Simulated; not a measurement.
# F6MgFe, PBE +U with spin-orbit coupling: a self-consistent calculation at fixed positions

Program: an electronic-structure code (development build), plane waves with its own PAW datasets. The cell is a known structure type with other elements put in, at an estimated volume. It was generated, and needn't be a real material.

## Input

Lengths are in Å, energies in eV and positions fractional. Keys for the starting density, mixing and convergence are left out.

```yaml
crystal:
  lattice:
    - [2.455243, 4.252599, 0.0]
    - [-2.455243, 4.252599, 0.0]
    - [0.0, -2.835066, 4.430609]
  atoms:
    - { symbol: F, position: [0.244, 0.624, 0.775] }
    - { symbol: F, position: [0.907, 0.244, 0.775] }
    - { symbol: F, position: [0.624, 0.907, 0.775] }
    - { symbol: F, position: [0.756, 0.376, 0.225] }
    - { symbol: F, position: [0.093, 0.756, 0.225] }
    - { symbol: F, position: [0.376, 0.093, 0.225] }
    - { symbol: Mg, position: [0.5, 0.5, 0.5] }
    - { symbol: Fe, position: [0.0, 0.0, 0.0], spin: 4, spin_axis: [0.57316, -0.35299, 0.73952] }
kpoints:
  mp_grid: { grid: [5, 5, 4], shift: [0.5, 0.5, 0.5] }
magnetization:
  noncollinear: true
  spin_orbit: true
scf:
  occupations: { method: fermi_dirac }
hamiltonian:
  pseudopotentials: { kind: paw_fr }
  xc: pbe
  hubbard:
    projectors: all-electron-ortho-atomic
    sites: [{ species: Fe, l: d, u_eff: 2.45 }]
basis:
  ecutwfc: 420
```

## Result

- Free energy: -11256.4260 eV per cell, -1407.0533 eV per atom (its zero depends on the PAW datasets)
- Energy extrapolated to zero smearing: -11256.4256 eV per cell
- Valence electrons: 68
- k-points at the start of the run: 50
- Spin: spinor wavefunctions
- Total spin moment of the cell: about (0.9, -1.3, 1.5) μB

Electrons near each atom are the smooth valence density's integral over a sphere (radii in Å: F 0.96, Mg 1.40, Fe 1.40). The spheres may overlap, only waves up to 11 Å⁻¹ are summed, and the values aren't ionic charges. The spin moments are the program's own, under a smooth weight round each atom that overlaps its neighbours', so an atom can show some of a neighbour's spin and they needn't add up to the total.

| Atom | Electrons | Spin moment (x, y, z), μB |
|---|---|---|
| F 1 | 6.72 | 0.07, -0.11, 0.12 |
| F 2 | 6.72 | 0.06, -0.08, 0.10 |
| F 3 | 6.72 | 0.07, -0.10, 0.12 |
| F 4 | 6.72 | 0.07, -0.11, 0.12 |
| F 5 | 6.72 | 0.06, -0.08, 0.10 |
| F 6 | 6.72 | 0.07, -0.10, 0.12 |
| Mg 7 | 9.49 | 0.00, 0.00, 0.00 |
| Fe 8 | 17.39 | 0.76, -1.17, 1.33 |

Eigenvalues of the Hubbard occupation matrices (spin and orbital together):

- Fe 8 3d: 0.18 0.18 0.32 0.34 0.41 0.44 0.99 0.99 0.99 1.00

Long-wave Fourier components of the smooth valence density, as its integral over the cell times exp(-iG·r), in electrons:

| h k l | d, Å | Re | Im |
|---|---|---|---|
| 0 0 1 | 4.431 | 10.9 | 0.00 |
| 0 1 0 | 4.050 | 6.79 | 0.00 |
| 1 0 0 | 4.050 | 6.78 | 0.00 |
| 1 1 -1 | 4.050 | 6.76 | 0.00 |
| 0 1 -1 | 3.582 | 22.7 | 0.00 |
| 1 0 -1 | 3.582 | 22.8 | 0.00 |
| 1 1 0 | 3.582 | 22.8 | 0.00 |
| 0 1 1 | 2.618 | 14.6 | 0.00 |
| 1 0 1 | 2.618 | 14.6 | 0.00 |
| 1 1 -2 | 2.618 | 14.5 | 0.00 |
| 1 -1 0 | 2.455 | 2.31 | 0.00 |
| 1 2 -1 | 2.455 | 2.33 | 0.00 |
| 2 1 -1 | 2.455 | 2.30 | 0.00 |
| 0 1 -2 | 2.254 | 2.30 | 0.00 |

This state isn't known to be the ground state.
